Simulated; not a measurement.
# V2C2, r2SCAN: a self-consistent calculation at fixed positions

Program: an electronic-structure code (development build), plane waves with its own PAW datasets. The cell is strained, with displaced atoms. It was generated, and needn't be a real material.

## Input

Lengths are in Å, energies in eV and positions fractional. Keys for the starting density, mixing and convergence are left out.

```yaml
crystal:
  lattice:
    - [-2.156606, 0.028709, 2.138301]
    - [2.174673, 0.048471, 2.156368]
    - [0.019761, 4.450221, 0.07718]
  atoms:
    - { symbol: V, position: [0.966742, 0.963635, 0.983416] }
    - { symbol: V, position: [0.549841, 0.536497, 0.570619] }
    - { symbol: C, position: [0.93059, 0.004225, 0.484025] }
    - { symbol: C, position: [0.487868, 0.488543, 0.05629] }
kpoints:
  mp_grid: { grid: [6, 6, 4], shift: [0.0, 0.5, 0.5] }
magnetization:
  spin_polarized: false
scf:
  occupations: { method: gaussian, width: 0.0618 }
  lower_state_search: "off"
hamiltonian:
  pseudopotentials: { kind: paw }
  xc: r2scan
basis:
  ecutwfc: 500
```

## Result

- Free energy: -6337.8108 eV per cell, -1584.4527 eV per atom (its zero depends on the PAW datasets)
- Energy extrapolated to zero smearing: -6337.8085 eV per cell
- Valence electrons: 34
- k-points at the start of the run: 72
- Spin: not polarised

Electrons near each atom are the smooth valence density's integral over a sphere (radii in Å: V 1.40, C 1.06). The spheres may overlap, only waves up to 11 Å⁻¹ are summed, and the values aren't ionic charges.

| Atom | Electrons |
|---|---|
| V 1 | 12.56 |
| V 2 | 12.78 |
| C 3 | 3.89 |
| C 4 | 3.79 |

Long-wave Fourier components of the smooth valence density, as the integral over the cell of the density times exp(-iG·r), in electrons:

| h k l | d, Å | Re | Im |
|---|---|---|---|
| 0 0 1 | 4.448 | 0.76 | 4.12 |
| 0 1 0 | 3.061 | 0.00 | 3.63 |
| 1 0 0 | 3.037 | 0.01 | 5.26 |
| 0 1 1 | 2.559 | 8.73 | -1.78 |
| 1 0 1 | 2.530 | 8.57 | -3.25 |
| 1 0 -1 | 2.486 | 10.7 | 0.23 |
| 0 1 -1 | 2.486 | 10.4 | 1.87 |
| 0 0 2 | 2.224 | 12.9 | -4.30 |
| 1 -1 0 | 2.166 | 15.1 | 0.03 |
| 1 1 0 | 2.146 | 13.4 | 0.22 |
| 1 1 1 | 1.960 | 1.80 | 6.63 |
| 1 -1 -1 | 1.954 | 0.29 | -2.68 |
| 1 -1 1 | 1.940 | 0.80 | 2.28 |
| 1 1 -1 | 1.907 | -0.31 | 2.33 |

This state isn't known to be the ground state.
